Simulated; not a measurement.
# Fe6P3, BLYP: a self-consistent calculation at fixed positions

Program: an electronic-structure code (development build), plane waves with its own PAW datasets. The cell matches entry 9012616 of the Crystallography Open Database, at 0.982 times its volume per atom.

## Input

Lengths are in Å, energies in eV and positions fractional. Keys for the starting density, mixing and convergence are left out.

```yaml
crystal:
  lattice:
    - [2.92074, 5.058869, 0.0]
    - [-2.92074, 5.058869, 0.0]
    - [0.0, 0.0, 3.416227]
  atoms:
    - { symbol: Fe, position: [0.256, 0.744, 0.0] }
    - { symbol: Fe, position: [0.744, 0.0, 0.0] }
    - { symbol: Fe, position: [0.0, 0.256, 0.0] }
    - { symbol: Fe, position: [0.589, 0.411, 0.5] }
    - { symbol: Fe, position: [0.411, 0.0, 0.5] }
    - { symbol: Fe, position: [0.0, 0.589, 0.5] }
    - { symbol: P, position: [0.33333, 0.33334, 0.0] }
    - { symbol: P, position: [0.66667, 0.66666, 0.0] }
    - { symbol: P, position: [0.0, 0.0, 0.5] }
kpoints:
  mp_grid: { grid: [4, 4, 5], shift: [0.0, 0.0, 0.5] }
magnetization:
  spin_polarized: false
scf:
  occupations: { method: fermi_dirac, width: 0.0572 }
  lower_state_search: "off"
hamiltonian:
  pseudopotentials: { kind: paw }
  xc: blyp
basis:
  ecutwfc: 420
```

## Result

- Free energy: -29209.7403 eV per cell, -3245.5267 eV per atom (its zero depends on the PAW datasets)
- Energy extrapolated to zero smearing: -29209.6625 eV per cell
- Valence electrons: 111
- k-points at the start of the run: 12
- Spin: not polarised

Electrons near each atom are the smooth valence density's integral over a sphere (radii in Å: Fe 1.40, P 1.39). The spheres may overlap, only waves up to 11 Å⁻¹ are summed, and the values aren't ionic charges.

| Atom | Electrons |
|---|---|
| Fe 1 | 16.55 |
| Fe 2 | 16.55 |
| Fe 3 | 16.55 |
| Fe 4 | 15.99 |
| Fe 5 | 15.99 |
| Fe 6 | 15.99 |
| P 7 | 5.36 |
| P 8 | 5.36 |
| P 9 | 5.52 |

Long-wave Fourier components of the smooth valence density, as its integral over the cell times exp(-iG·r), in electrons:

| h k l | d, Å | Re | Im |
|---|---|---|---|
| 0 1 0 | 5.059 | 3.24 | 0.00 |
| 1 0 0 | 5.059 | 3.24 | 0.00 |
| 1 1 0 | 5.059 | 3.24 | 0.00 |
| 0 0 1 | 3.416 | 2.38 | 0.00 |
| 1 2 0 | 2.921 | -21.4 | 1.34 |
| 1 -1 0 | 2.921 | -21.4 | 1.34 |
| 2 1 0 | 2.921 | -21.4 | -1.34 |
| 0 1 1 | 2.831 | 14.8 | 0.00 |
| 0 1 -1 | 2.831 | 14.8 | 0.00 |
| 1 0 1 | 2.831 | 14.8 | 0.00 |
| 1 0 -1 | 2.831 | 14.8 | 0.00 |
| 1 1 1 | 2.831 | 14.8 | 0.00 |
| 1 1 -1 | 2.831 | 14.8 | 0.00 |
| 0 2 0 | 2.529 | 9.02 | 0.00 |

This state isn't known to be the ground state.
